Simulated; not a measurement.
# Cd2PrAl2, PBEsol: a self-consistent calculation at fixed positions

Program: an electronic-structure code (development build), plane waves with its own PAW datasets. The cell is disordered. It was generated, and needn't be a real material.

## Input

Lengths are in Å, energies in eV and positions fractional. Keys for the starting density, mixing and convergence are left out.

```yaml
crystal:
  lattice:
    - [5.795322, -0.923528, 1.682784]
    - [-1.042259, 5.62945, -0.634138]
    - [-0.593876, 0.263072, 4.101747]
  atoms:
    - { symbol: Cd, position: [0.479008, 0.42409, 0.279381] }
    - { symbol: Cd, position: [0.990593, 0.284319, 0.192399] }
    - { symbol: Pr, position: [0.206585, 0.771727, 0.682082] }
    - { symbol: Al, position: [0.667621, 0.251179, 0.733042] }
    - { symbol: Al, position: [0.713805, 0.851684, 0.929482] }
kpoints:
  mp_grid: { grid: [3, 4, 5], shift: [0.0, 0.0, 0.0] }
magnetization:
  spin_polarized: false
scf:
  occupations: { method: fermi_dirac, width: 0.0302 }
  lower_state_search: "off"
hamiltonian:
  pseudopotentials: { kind: paw }
  xc: pbesol
basis:
  ecutwfc: 420
```

## Result

- Free energy: -24256.8520 eV per cell, -4851.3704 eV per atom (its zero depends on the PAW datasets)
- Energy extrapolated to zero smearing: -24256.8047 eV per cell
- Valence electrons: 59
- k-points at the start of the run: 31
- Spin: not polarised

Electrons near each atom are the smooth valence density's integral over a sphere (radii in Å: Cd 1.40, Pr 1.40, Al 1.40). The spheres may overlap, only waves up to 11 Å⁻¹ are summed, and the values aren't ionic charges.

| Atom | Electrons |
|---|---|
| Cd 1 | 18.81 |
| Cd 2 | 18.79 |
| Pr 3 | 10.34 |
| Al 4 | 2.02 |
| Al 5 | 1.92 |

Long-wave Fourier components of the smooth valence density, as its integral over the cell times exp(-iG·r), in electrons:

| h k l | d, Å | Re | Im |
|---|---|---|---|
| 1 0 0 | 5.672 | 1.38 | -7.22 |
| 0 1 0 | 5.394 | -16.8 | -15.9 |
| 1 -1 0 | 4.847 | 2.70 | 7.46 |
| 0 0 1 | 4.118 | 0.46 | -21.5 |
| 1 0 1 | 3.555 | 10.9 | 5.82 |
| 1 1 0 | 3.365 | 15.8 | -4.44 |
| 0 1 1 | 3.314 | -23.5 | 10.7 |
| 1 -1 1 | 3.281 | 9.50 | -7.96 |
| 0 1 -1 | 3.234 | 25.6 | -21.8 |
| 1 0 -1 | 3.147 | 3.28 | 1.77 |
| 1 -1 -1 | 3.013 | -10.9 | 20.7 |
| 2 -1 0 | 2.976 | -20.8 | 19.7 |
| 1 -2 0 | 2.854 | -22.4 | 7.54 |
| 2 0 0 | 2.836 | 20.5 | 1.89 |

This state isn't known to be the ground state.
